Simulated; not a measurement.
# Sc2Mo3, PBE: a self-consistent calculation at fixed positions

Program: an electronic-structure code (development build), plane waves with its own PAW datasets. The cell is a crystal's, with a point defect. It was generated, and needn't be a real material.

## Input

Lengths are in Å, energies in eV and positions fractional. Keys for the starting density, mixing and convergence are left out.

```yaml
crystal:
  lattice:
    - [3.875201, 0.009561, 0.021213]
    - [1.919933, -7.129329, 0.025681]
    - [-0.020824, 0.008008, -3.832538]
  atoms:
    - { symbol: Sc, position: [0.15026, 0.792045, 0.770164] }
    - { symbol: Sc, position: [0.871436, 0.173656, 0.26371] }
    - { symbol: Mo, position: [0.460526, 0.099886, 0.769415] }
    - { symbol: Mo, position: [0.508743, 0.861673, 0.256178] }
    - { symbol: Mo, position: [0.227764, 0.511479, 0.226144] }
kpoints:
  mp_grid: { grid: [5, 3, 5], shift: [0.5, 0.0, 0.0] }
magnetization:
  spin_polarized: false
scf:
  occupations: { method: fermi_dirac }
  lower_state_search: "off"
hamiltonian:
  pseudopotentials: { kind: paw }
  xc: pbe
basis:
  ecutwfc: 420
```

## Result

- Free energy: -19134.0604 eV per cell, -3826.8121 eV per atom (its zero depends on the PAW datasets)
- Energy extrapolated to zero smearing: -19133.9281 eV per cell
- Valence electrons: 64
- k-points at the start of the run: 38
- Spin: not polarised

Electrons near each atom are the smooth valence density's integral over a sphere (radii in Å: Sc 1.40, Mo 1.40). The spheres may overlap, only waves up to 11 Å⁻¹ are summed, and the values aren't ionic charges.

| Atom | Electrons |
|---|---|
| Sc 1 | 10.02 |
| Sc 2 | 9.78 |
| Mo 3 | 12.82 |
| Mo 4 | 12.88 |
| Mo 5 | 12.29 |

Long-wave Fourier components of the smooth valence density, as its integral over the cell times exp(-iG·r), in electrons:

| h k l | d, Å | Re | Im |
|---|---|---|---|
| 0 1 0 | 7.134 | 12.8 | 3.90 |
| 0 0 1 | 3.832 | 2.56 | -9.45 |
| 1 0 0 | 3.744 | -7.68 | -11.8 |
| 1 1 0 | 3.735 | -1.58 | 6.49 |
| 0 2 0 | 3.567 | -0.04 | -3.26 |
| 0 1 -1 | 3.382 | -0.12 | -7.79 |
| 0 1 1 | 3.370 | -1.23 | 9.00 |
| 1 -1 0 | 3.011 | -17.4 | 8.73 |
| 1 2 0 | 2.997 | -2.74 | -8.62 |
| 1 0 -1 | 2.691 | -4.34 | -0.93 |
| 1 1 -1 | 2.690 | 3.80 | 3.21 |
| 1 0 1 | 2.666 | 3.64 | -3.40 |
| 1 1 1 | 2.659 | -4.60 | 0.59 |
| 0 2 -1 | 2.617 | -3.37 | 4.32 |

This state isn't known to be the ground state.
